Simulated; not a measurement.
# KCl2, PBE: a self-consistent calculation at fixed positions

Program: an electronic-structure code (development build), plane waves with its own PAW datasets. The system is an isolated atom, molecule or cluster in a periodic box.

## Input

Lengths are in Å, energies in eV and positions fractional. Keys for the starting density, mixing and convergence are left out.

```yaml
crystal:
  lattice:
    - [8.107638, 0.0, 0.0]
    - [0.0, 12.591187, 0.0]
    - [0.0, 0.0, 10.175341]
  atoms:
    - { symbol: K, position: [0.501910032, 0.49921847, 0.498046948] }
    - { symbol: Cl, position: [0.467756547, 0.301194855, 0.37270502] }
    - { symbol: Cl, position: [0.532243453, 0.698805145, 0.62729498] }
kpoints:
  mp_grid: { grid: [1, 1, 1], shift: [0.0, 0.0, 0.0] }
magnetization:
  spin_polarized: false
scf:
  occupations: { method: fermi_dirac }
  lower_state_search: "off"
hamiltonian:
  pseudopotentials: { kind: paw }
  xc: pbe
basis:
  ecutwfc: 420
```

## Result

- Free energy: -3698.5755 eV per cell, -1232.8585 eV per atom (its zero depends on the PAW datasets)
- Energy extrapolated to zero smearing: -3698.4118 eV per cell
- Valence electrons: 23
- k-points at the start of the run: 1
- Spin: not polarised

Electrons near each atom are the smooth valence density's integral over a sphere (radii in Å: K 1.40, Cl 1.28). The spheres may overlap, only waves up to 11 Å⁻¹ are summed, and the values aren't ionic charges.

| Atom | Electrons |
|---|---|
| K 1 | 7.83 |
| Cl 2 | 6.03 |
| Cl 3 | 6.03 |

Long-wave Fourier components of the smooth valence density, as its integral over the cell times exp(-iG·r), in electrons:

| h k l | d, Å | Re | Im |
|---|---|---|---|
| 0 1 0 | 12.591 | -12.5 | -0.04 |
| 0 0 1 | 10.175 | -17.5 | -0.10 |
| 1 0 0 | 8.108 | -20.7 | 0.09 |
| 0 1 1 | 7.914 | 1.63 | 0.13 |
| 0 1 -1 | 7.914 | 19.5 | -0.06 |
| 1 1 0 | 6.817 | 9.03 | -0.05 |
| 1 -1 0 | 6.817 | 13.9 | -0.13 |
| 1 0 1 | 6.341 | 14.1 | 0.00 |
| 1 0 -1 | 6.341 | 17.6 | -0.18 |
| 0 2 0 | 6.296 | -2.53 | 0.07 |
| 1 1 1 | 5.663 | 0.26 | -0.04 |
| 1 1 -1 | 5.663 | -16.6 | 0.14 |
| 1 -1 1 | 5.663 | -18.7 | 0.03 |
| 1 -1 -1 | 5.663 | -3.99 | 0.21 |

This state isn't known to be the ground state.
